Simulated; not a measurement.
# K4Al4F16Br, a composed functional: a self-consistent calculation at fixed positions

Program: an electronic-structure code (development build), plane waves with its own PAW datasets. The cell is a crystal's, with a point defect. It was generated, and needn't be a real material. It carries a charge of -1 e.

## Input

Lengths are in Å, energies in eV and positions fractional. Keys for the starting density, mixing and convergence are left out.

```yaml
crystal:
  lattice:
    - [10.334271, 0.122137, 0.029165]
    - [0.061068, 5.206857, 0.052969]
    - [0.017804, 0.064671, 6.118751]
  atoms:
    - { symbol: K, position: [0.007898, 0.505841, 0.511422] }
    - { symbol: K, position: [0.503429, 0.511226, 0.498685] }
    - { symbol: K, position: [0.264679, 0.00569, 0.50262] }
    - { symbol: K, position: [0.74094, 0.012251, 0.51894] }
    - { symbol: Al, position: [0.001126, 0.002981, 0.981906] }
    - { symbol: Al, position: [0.50472, 0.012197, 0.997936] }
    - { symbol: Al, position: [0.254258, 0.503524, 0.99044] }
    - { symbol: Al, position: [0.745701, 0.491829, 0.987396] }
    - { symbol: F, position: [0.009637, 0.011721, 0.293056] }
    - { symbol: F, position: [0.504451, 0.99402, 0.295615] }
    - { symbol: F, position: [0.242462, 0.520796, 0.717477] }
    - { symbol: F, position: [0.733857, 0.493899, 0.716554] }
    - { symbol: F, position: [0.004071, 0.995473, 0.718341] }
    - { symbol: F, position: [0.496404, 0.989207, 0.712784] }
    - { symbol: F, position: [0.243069, 0.513855, 0.281387] }
    - { symbol: F, position: [0.745882, 0.508584, 0.272983] }
    - { symbol: F, position: [0.150244, 0.79501, 0.995025] }
    - { symbol: F, position: [0.645034, 0.779112, 0.001172] }
    - { symbol: F, position: [0.103024, 0.293235, 0.989543] }
    - { symbol: F, position: [0.607954, 0.30261, 0.996666] }
    - { symbol: F, position: [0.330074, 0.227592, 0.001001] }
    - { symbol: F, position: [0.856817, 0.193982, 0.999088] }
    - { symbol: F, position: [0.382507, 0.711999, 0.013986] }
    - { symbol: F, position: [0.895487, 0.724672, 0.011579] }
    - { symbol: Br, position: [0.525709, 0.615903, 0.028431] }
kpoints:
  mp_grid: { grid: [2, 4, 3], shift: [0.5, 0.5, 0.5] }
magnetization:
  spin_polarized: false
scf:
  occupations: { method: fermi_dirac }
  lower_state_search: "off"
hamiltonian:
  pseudopotentials: { kind: paw }
  xc: { exchange: r2scan, correlation: pbesol }
total_charge: -1
basis:
  ecutwfc: 500
```

## Result

- Free energy: -24137.1136 eV per cell, -965.4845 eV per atom (its zero depends on the PAW datasets)
- Energy extrapolated to zero smearing: -24137.0632 eV per cell
- Valence electrons: 168
- k-points at the start of the run: 12
- Spin: not polarised

Electrons near each atom are the smooth valence density's integral over a sphere (radii in Å: K 1.40, Al 1.40, F 0.96, Br 1.40). The spheres may overlap, only waves up to 11 Å⁻¹ are summed, and the values aren't ionic charges.

| Atom | Electrons |
|---|---|
| K 1 | 7.82 |
| K 2 | 7.89 |
| K 3 | 7.82 |
| K 4 | 7.83 |
| Al 5 | 4.97 |
| Al 6 | 4.27 |
| Al 7 | 5.90 |
| Al 8 | 5.17 |
| F 9 | 6.78 |
| F 10 | 6.81 |
| F 11 | 6.86 |
| F 12 | 6.86 |
| F 13 | 6.87 |
| F 14 | 6.83 |
| F 15 | 6.82 |
| F 16 | 6.83 |
| F 17 | 6.87 |
| F 18 | 7.25 |
| F 19 | 6.84 |
| F 20 | 7.02 |
| F 21 | 6.89 |
| F 22 | 6.86 |
| F 23 | 7.20 |
| F 24 | 6.83 |
| Br 25 | 10.53 |

Long-wave Fourier components of the smooth valence density, as the integral over the cell of the density times exp(-iG·r), in electrons:

| h k l | d, Å | Re | Im |
|---|---|---|---|
| 1 0 0 | 10.332 | -6.71 | -0.82 |
| 0 0 1 | 6.118 | 24.5 | 0.57 |
| 1 0 1 | 5.277 | -2.56 | 2.07 |
| 1 0 -1 | 5.252 | -2.23 | -1.14 |
| 0 1 0 | 5.205 | -4.19 | 5.53 |
| 2 0 0 | 5.166 | 2.16 | -6.80 |
| 1 1 0 | 4.693 | 5.50 | -5.19 |
| 1 -1 0 | 4.605 | 4.15 | 4.56 |
| 0 1 1 | 4.005 | -3.36 | 4.07 |
| 2 0 1 | 3.958 | 0.80 | -1.40 |
| 2 0 -1 | 3.937 | -2.07 | 0.26 |
| 0 1 -1 | 3.925 | -6.00 | 1.20 |
| 1 1 1 | 3.762 | 2.94 | -2.55 |
| 2 1 0 | 3.710 | 22.1 | 8.12 |

This state isn't known to be the ground state.
